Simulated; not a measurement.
# HSnGaCa, LDA: a self-consistent calculation at fixed positions

Program: an electronic-structure code (development build), plane waves with its own PAW datasets. The cell matches entry 4124019 of the Crystallography Open Database, at 1.010 times its volume per atom.

## Input

Lengths are in Å, energies in eV and positions fractional. Keys for the starting density, mixing and convergence are left out.

```yaml
crystal:
  lattice:
    - [4.40006808, 0.0, 0.0]
    - [-2.20003404, 3.81056612, 0.0]
    - [0.0, 0.0, 4.98474373]
  atoms:
    - { symbol: H, position: [0.6667, 0.3333, 0.964] }
    - { symbol: Sn, position: [0.3333, 0.6667, 0.4465] }
    - { symbol: Ga, position: [0.6667, 0.3333, 0.6164] }
    - { symbol: Ca, position: [0.0, 0.0, 0.0] }
kpoints:
  mp_grid: { grid: [5, 5, 4], shift: [0.0, 0.0, 0.5] }
magnetization:
  spin_polarized: false
scf:
  occupations: { method: fermi_dirac }
  lower_state_search: "off"
hamiltonian:
  pseudopotentials: { kind: paw }
  xc: lda
basis:
  ecutwfc: 420
```

## Result

- Free energy: -11376.4084 eV per cell, -2844.1021 eV per atom (its zero depends on the PAW datasets)
- Energy extrapolated to zero smearing: -11376.4042 eV per cell
- Valence electrons: 38
- k-points at the start of the run: 30
- Spin: not polarised

Electrons near each atom are the smooth valence density's integral over a sphere (radii in Å: H 0.66, Sn 1.40, Ga 1.40, Ca 1.40). The spheres may overlap, only waves up to 11 Å⁻¹ are summed, and the values aren't ionic charges.

| Atom | Electrons |
|---|---|
| H 1 | 0.62 |
| Sn 2 | 12.40 |
| Ga 3 | 12.22 |
| Ca 4 | 8.39 |

Long-wave Fourier components of the smooth valence density, as its integral over the cell times exp(-iG·r), in electrons:

| h k l | d, Å | Re | Im |
|---|---|---|---|
| 0 0 1 | 4.985 | -10.4 | 3.95 |
| 1 -1 0 | 3.811 | -3.84 | -1.01 |
| 1 0 0 | 3.811 | -3.82 | 1.01 |
| 0 1 0 | 3.811 | -3.82 | -1.01 |
| 1 -1 1 | 3.027 | 20.3 | -3.15 |
| 1 -1 -1 | 3.027 | 4.76 | 0.34 |
| 1 0 1 | 3.027 | 4.75 | -0.34 |
| 1 0 -1 | 3.027 | 20.3 | 3.15 |
| 0 1 1 | 3.027 | 20.3 | -3.15 |
| 0 1 -1 | 3.027 | 4.75 | 0.34 |
| 0 0 2 | 2.492 | 11.4 | -3.64 |
| 2 -1 0 | 2.200 | 17.8 | 0.00 |
| 1 -2 0 | 2.200 | 17.8 | 0.00 |
| 1 1 0 | 2.200 | 17.8 | 0.00 |

This state isn't known to be the ground state.
